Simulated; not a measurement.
# Ca2H2Cl2, a composed functional: a self-consistent calculation at fixed positions

Program: an electronic-structure code (development build), plane waves with its own PAW datasets. The cell matches entry 9009165 of the Crystallography Open Database, at 1.041 times its volume per atom.

## Input

Lengths are in Å, energies in eV and positions fractional. Keys for the starting density, mixing and convergence are left out.

```yaml
crystal:
  lattice:
    - [3.90330923, 0.0, 0.0]
    - [0.0, 3.90330923, 0.0]
    - [0.0, 0.0, 6.95419492]
  atoms:
    - { symbol: Ca, position: [0.0, 0.5, 0.146] }
    - { symbol: Ca, position: [0.5, 0.0, 0.854] }
    - { symbol: H, position: [0.0, 0.0, 0.0] }
    - { symbol: H, position: [0.5, 0.5, 0.0] }
    - { symbol: Cl, position: [0.0, 0.5, 0.695] }
    - { symbol: Cl, position: [0.5, 0.0, 0.305] }
kpoints:
  mp_grid: { grid: [5, 5, 3], shift: [0.0, 0.0, 0.0] }
magnetization:
  spin_polarized: false
scf:
  occupations: { method: fermi_dirac }
  lower_state_search: "off"
hamiltonian:
  pseudopotentials: { kind: paw }
  xc:
    exchange: { pbe: { weight: 1.0, kappa: 0.528, mu: 0.1203 } }
    correlation: lyp
basis:
  ecutwfc: 420
```

## Result

- Free energy: -5732.4252 eV per cell, -955.4042 eV per atom (its zero depends on the PAW datasets)
- Energy extrapolated to zero smearing: -5732.4252 eV per cell
- Valence electrons: 36
- k-points at the start of the run: 12
- Spin: not polarised

Electrons near each atom are the smooth valence density's integral over a sphere (radii in Å: Ca 1.40, H 0.66, Cl 1.28). The spheres may overlap, only waves up to 11 Å⁻¹ are summed, and the values aren't ionic charges.

| Atom | Electrons |
|---|---|
| Ca 1 | 8.48 |
| Ca 2 | 8.48 |
| H 3 | 0.71 |
| H 4 | 0.71 |
| Cl 5 | 6.20 |
| Cl 6 | 6.20 |

Long-wave Fourier components of the smooth valence density, as its integral over the cell times exp(-iG·r), in electrons:

| h k l | d, Å | Re | Im |
|---|---|---|---|
| 0 0 1 | 6.954 | 8.29 | 0.00 |
| 0 0 2 | 3.477 | -7.91 | 0.00 |
| 0 1 1 | 3.404 | 0.00 | 1.95 |
| 0 1 -1 | 3.404 | 0.00 | -1.95 |
| 1 0 1 | 3.404 | 0.00 | -1.95 |
| 1 0 -1 | 3.404 | 0.00 | 1.95 |
| 1 1 0 | 2.760 | -15.0 | 0.00 |
| 1 -1 0 | 2.760 | -15.0 | 0.00 |
| 0 1 2 | 2.596 | 0.00 | 13.1 |
| 0 1 -2 | 2.596 | 0.00 | -13.1 |
| 1 0 2 | 2.596 | 0.00 | -13.1 |
| 1 0 -2 | 2.596 | 0.00 | 13.1 |
| 1 1 1 | 2.565 | -2.71 | 0.00 |
| 1 1 -1 | 2.565 | -2.71 | 0.00 |

This state isn't known to be the ground state.
